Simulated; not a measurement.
# La4Se3O4, a composed functional: a self-consistent calculation at fixed positions

Program: an electronic-structure code (development build), plane waves with its own PAW datasets. The cell is a slab in vacuum. It was generated, and needn't be a real material.

## Input

Lengths are in Å, energies in eV and positions fractional. Keys for the starting density, mixing and convergence are left out.

```yaml
crystal:
  lattice:
    - [6.895098, 0.0, 0.0]
    - [0.140345, 8.669123, 0.0]
    - [0.0, 0.0, 12.456606]
  atoms:
    - { symbol: La, position: [0.965619, 0.003023, 0.041114] }
    - { symbol: La, position: [0.036494, 0.519051, 0.053617] }
    - { symbol: La, position: [0.210669, 0.752512, 0.263257] }
    - { symbol: La, position: [0.192384, 0.232362, 0.268342] }
    - { symbol: Se, position: [0.612009, 0.65491, 0.152521] }
    - { symbol: Se, position: [0.625853, 0.385625, 0.165523] }
    - { symbol: Se, position: [0.510043, 0.011907, 0.148606] }
    - { symbol: O, position: [0.135928, 0.756543, 0.091029] }
    - { symbol: O, position: [0.111797, 0.221027, 0.06992] }
    - { symbol: O, position: [0.996988, 0.00209, 0.229945] }
    - { symbol: O, position: [0.074801, 0.513485, 0.257682] }
kpoints:
  mp_grid: { grid: [3, 2, 1], shift: [0.5, 0.5, 0.0] }
magnetization:
  spin_polarized: false
scf:
  occupations: { method: methfessel_paxton, width: 0.1188 }
  lower_state_search: "off"
hamiltonian:
  pseudopotentials: { kind: paw }
  xc: { exchange: b88, correlation: lyp }
basis:
  ecutwfc: 420
```

## Result

- Free energy: -43807.5200 eV per cell, -3982.5018 eV per atom (its zero depends on the PAW datasets)
- Energy extrapolated to zero smearing: -43807.5200 eV per cell
- Valence electrons: 116
- k-points at the start of the run: 3
- Spin: not polarised

Electrons near each atom are the smooth valence density's integral over a sphere (radii in Å: La 1.40, Se 1.40, O 0.95). The spheres may overlap, only waves up to 11 Å⁻¹ are summed, and the values aren't ionic charges.

| Atom | Electrons |
|---|---|
| La 1 | 8.24 |
| La 2 | 8.18 |
| La 3 | 8.27 |
| La 4 | 8.10 |
| Se 5 | 15.00 |
| Se 6 | 14.96 |
| Se 7 | 14.88 |
| O 8 | 5.69 |
| O 9 | 5.61 |
| O 10 | 5.56 |
| O 11 | 5.58 |

Long-wave Fourier components of the smooth valence density, as its integral over the cell times exp(-iG·r), in electrons:

| h k l | d, Å | Re | Im |
|---|---|---|---|
| 0 0 1 | 12.457 | 54.8 | -83.2 |
| 0 1 0 | 8.669 | -2.08 | 2.90 |
| 0 1 1 | 7.115 | 3.10 | 5.56 |
| 0 1 -1 | 7.115 | -1.42 | -1.29 |
| 1 0 0 | 6.894 | 4.36 | -5.85 |
| 0 0 2 | 6.228 | -24.4 | -57.5 |
| 1 0 1 | 6.032 | -2.62 | 10.4 |
| 1 0 -1 | 6.032 | 6.18 | 0.26 |
| 1 1 0 | 5.439 | 1.86 | -9.17 |
| 1 -1 0 | 5.354 | 0.73 | -6.08 |
| 0 1 2 | 5.058 | 7.77 | 0.88 |
| 0 1 -2 | 5.058 | 0.79 | -1.63 |
| 1 1 1 | 4.984 | -7.47 | -6.95 |
| 1 1 -1 | 4.984 | 8.66 | -3.37 |

This state isn't known to be the ground state.
